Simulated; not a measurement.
# S4PHgCu2, r2SCAN: a self-consistent calculation at fixed positions

Program: an electronic-structure code (development build), plane waves with its own PAW datasets. The cell is a known structure type with other elements put in, then strained and with its atoms displaced. It was generated, and needn't be a real material.

## Input

Lengths are in Å, energies in eV and positions fractional. Keys for the starting density, mixing and convergence are left out.

```yaml
crystal:
  lattice:
    - [0.016074, 5.55125, -0.043533]
    - [5.561584, 0.016074, -0.027462]
    - [2.815209, 2.82548, -5.365035]
  atoms:
    - { symbol: S, position: [0.400943, 0.390492, 0.729009] }
    - { symbol: S, position: [0.580419, 0.188284, 0.262145] }
    - { symbol: S, position: [0.856336, 0.846573, 0.729007] }
    - { symbol: S, position: [0.184514, 0.615312, 0.249507] }
    - { symbol: P, position: [0.483888, 0.481053, 0.003035] }
    - { symbol: Hg, position: [0.002679, 0.990663, 0.014644] }
    - { symbol: Cu, position: [0.787554, 0.255439, 0.462523] }
    - { symbol: Cu, position: [0.233354, 0.737766, 0.512524] }
kpoints:
  mp_grid: { grid: [4, 4, 4], shift: [0.5, 0.0, 0.0] }
magnetization:
  spin_polarized: false
scf:
  occupations: { method: fermi_dirac }
  lower_state_search: "off"
hamiltonian:
  pseudopotentials: { kind: paw }
  xc: r2scan
basis:
  ecutwfc: 500
```

## Result

- Free energy: -31473.5512 eV per cell, -3934.1939 eV per atom (its zero depends on the PAW datasets)
- Energy extrapolated to zero smearing: -31473.5083 eV per cell
- Valence electrons: 87
- k-points at the start of the run: 32
- Spin: not polarised

Electrons near each atom are the smooth valence density's integral over a sphere (radii in Å: S 1.32, P 1.39, Hg 1.40, Cu 1.40). The spheres may overlap, only waves up to 11 Å⁻¹ are summed, and the values aren't ionic charges.

| Atom | Electrons |
|---|---|
| S 1 | 5.38 |
| S 2 | 5.50 |
| S 3 | 5.36 |
| S 4 | 5.48 |
| P 5 | 4.80 |
| Hg 6 | 18.55 |
| Cu 7 | 18.55 |
| Cu 8 | 18.68 |

Long-wave Fourier components of the smooth valence density, as its integral over the cell times exp(-iG·r), in electrons:

| h k l | d, Å | Re | Im |
|---|---|---|---|
| 0 0 1 | 5.329 | -15.2 | -4.30 |
| 1 0 1 | 4.955 | 10.3 | -1.10 |
| 0 1 1 | 4.950 | 7.86 | -0.24 |
| 0 1 0 | 4.911 | 8.81 | 0.20 |
| 1 0 0 | 4.892 | 16.0 | -1.98 |
| 1 1 1 | 3.940 | -14.6 | -4.25 |
| 1 -1 0 | 3.918 | -13.3 | 0.37 |
| 1 1 2 | 3.196 | 44.3 | -9.00 |
| 1 -1 1 | 3.163 | 43.6 | 8.05 |
| 1 -1 -1 | 3.150 | 42.7 | -14.6 |
| 1 1 0 | 3.141 | 44.7 | 10.5 |
| 1 0 2 | 3.014 | 8.22 | -2.57 |
| 0 1 2 | 3.007 | 20.2 | 0.12 |
| 0 1 -1 | 2.981 | 18.0 | 0.96 |

This state isn't known to be the ground state.
